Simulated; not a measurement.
# NdNi2, a composed functional: a self-consistent calculation at fixed positions

Program: an electronic-structure code (development build), plane waves with its own PAW datasets. The cell is a known structure type with other elements put in, at an estimated volume. It was generated, and needn't be a real material.

## Input

Lengths are in Å, energies in eV and positions fractional. Keys for the starting density, mixing and convergence are left out.

```yaml
crystal:
  lattice:
    - [2.067287, 3.580646, 0.0]
    - [-2.067287, 3.580646, 0.0]
    - [0.0, 0.0, 3.634048]
  atoms:
    - { symbol: Nd, position: [0.0, 0.0, 0.0] }
    - { symbol: Ni, position: [0.3333, 0.3334, 0.5] }
    - { symbol: Ni, position: [0.6666, 0.6667, 0.5] }
kpoints:
  mp_grid: { grid: [5, 5, 5], shift: [0.0, 0.0, 0.5] }
magnetization:
  spin_polarized: false
scf:
  occupations: { method: cold, width: 0.0257 }
  lower_state_search: "off"
hamiltonian:
  pseudopotentials: { kind: paw }
  xc:
    exchange: { pbe: { weight: 1.0, kappa: 0.779, mu: 0.2378 } }
    correlation: lyp
basis:
  ecutwfc: 420
```

## Result

- Free energy: -19036.4760 eV per cell, -6345.4920 eV per atom (its zero depends on the PAW datasets)
- Energy extrapolated to zero smearing: -19036.4746 eV per cell
- Valence electrons: 50
- k-points at the start of the run: 27
- Spin: not polarised

Electrons near each atom are the smooth valence density's integral over a sphere (radii in Å: Nd 1.40, Ni 1.38). The spheres may overlap, only waves up to 11 Å⁻¹ are summed, and the values aren't ionic charges.

| Atom | Electrons |
|---|---|
| Nd 1 | 11.61 |
| Ni 2 | 17.72 |
| Ni 3 | 17.72 |

Long-wave Fourier components of the smooth valence density, as the integral over the cell of the density times exp(-iG·r), in electrons:

| h k l | d, Å | Re | Im |
|---|---|---|---|
| 0 0 1 | 3.634 | -21.5 | 0.00 |
| 0 1 0 | 3.581 | -6.74 | 0.00 |
| 1 0 0 | 3.581 | -6.74 | 0.00 |
| 1 1 0 | 3.581 | -6.73 | 0.00 |
| 0 1 1 | 2.551 | 17.7 | 0.00 |
| 0 1 -1 | 2.551 | 17.7 | 0.00 |
| 1 0 1 | 2.551 | 17.7 | 0.00 |
| 1 0 -1 | 2.551 | 17.7 | 0.00 |
| 1 1 1 | 2.551 | 17.7 | 0.00 |
| 1 1 -1 | 2.551 | 17.7 | 0.00 |
| 1 -1 0 | 2.067 | 24.9 | 0.01 |
| 1 2 0 | 2.067 | 24.9 | -0.01 |
| 2 1 0 | 2.067 | 24.9 | 0.01 |
| 0 0 2 | 1.817 | 21.5 | 0.00 |

A later search on this cell and these settings reached a state 4.5 meV per atom lower, so the state above isn't the ground state. Spin polarisation was switched off, and a magnetic state may lie much lower.
